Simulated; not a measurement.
# Ni5Ir, r2SCAN +U: a self-consistent calculation at fixed positions

Program: an electronic-structure code (development build), plane waves with its own PAW datasets. The cell is a known structure type with other elements put in, at an estimated volume. It was generated, and needn't be a real material.

## Input

Lengths are in Å, energies in eV and positions fractional. Keys for the starting density, mixing and convergence are left out.

```yaml
crystal:
  lattice:
    - [4.650154, 0.0, 0.0]
    - [-2.325077, 4.027152, 0.0]
    - [0.0, 0.0, 3.808688]
  atoms:
    - { symbol: Ni, position: [0.5, 0.0, 0.5] }
    - { symbol: Ni, position: [0.5, 0.5, 0.5] }
    - { symbol: Ni, position: [0.0, 0.5, 0.5] }
    - { symbol: Ir, position: [0.0, 0.0, 0.0] }
    - { symbol: Ni, position: [0.3333, 0.6667, 0.0] }
    - { symbol: Ni, position: [0.6666, 0.3333, 0.0] }
kpoints:
  mp_grid: { grid: [5, 5, 5], shift: [0.0, 0.0, 0.0] }
magnetization:
  spin_polarized: false
scf:
  occupations: { method: fermi_dirac }
  lower_state_search: "off"
hamiltonian:
  pseudopotentials: { kind: paw }
  xc: r2scan
  hubbard:
    projectors: all-electron-ortho-atomic
    sites: [{ species: Ni, l: d, u_eff: 2.04 }]
basis:
  ecutwfc: 500
```

## Result

- Free energy: -41167.3042 eV per cell, -6861.2174 eV per atom (its zero depends on the PAW datasets)
- Energy extrapolated to zero smearing: -41167.0780 eV per cell
- Valence electrons: 107
- k-points at the start of the run: 27
- Spin: not polarised

Electrons near each atom are the smooth valence density's integral over a sphere (radii in Å: Ni 1.38, Ir 1.40). The spheres may overlap, only waves up to 11 Å⁻¹ are summed, and the values aren't ionic charges.

| Atom | Electrons |
|---|---|
| Ni 1 | 18.08 |
| Ni 2 | 18.08 |
| Ni 3 | 18.08 |
| Ir 4 | 15.66 |
| Ni 5 | 18.14 |
| Ni 6 | 18.14 |

Eigenvalues of the Hubbard occupation matrices (for one spin):

- Ni 1 3d: 0.84 0.86 0.88 0.93 0.94
- Ni 2 3d: 0.84 0.86 0.88 0.93 0.94
- Ni 3 3d: 0.84 0.86 0.88 0.93 0.94
- Ni 5 3d: 0.89 0.89 0.89 0.89 0.89
- Ni 6 3d: 0.89 0.89 0.89 0.89 0.89

Long-wave Fourier components of the smooth valence density, as its integral over the cell times exp(-iG·r), in electrons:

| h k l | d, Å | Re | Im |
|---|---|---|---|
| 0 1 0 | 4.027 | -18.1 | 0.00 |
| 1 0 0 | 4.027 | -18.1 | 0.00 |
| 1 -1 0 | 4.027 | -18.1 | 0.00 |
| 0 0 1 | 3.809 | -3.01 | 0.00 |
| 0 1 1 | 2.767 | 9.09 | 0.00 |
| 0 1 -1 | 2.767 | 9.09 | 0.00 |
| 1 0 1 | 2.767 | 9.08 | 0.00 |
| 1 0 -1 | 2.767 | 9.08 | 0.00 |
| 1 -1 1 | 2.767 | 9.08 | 0.00 |
| 1 -1 -1 | 2.767 | 9.08 | 0.00 |
| 1 1 0 | 2.325 | 19.1 | 0.01 |
| 1 -2 0 | 2.325 | 19.1 | 0.01 |
| 2 -1 0 | 2.325 | 19.1 | 0.01 |
| 0 2 0 | 2.014 | 26.9 | 0.00 |

This state isn't known to be the ground state.
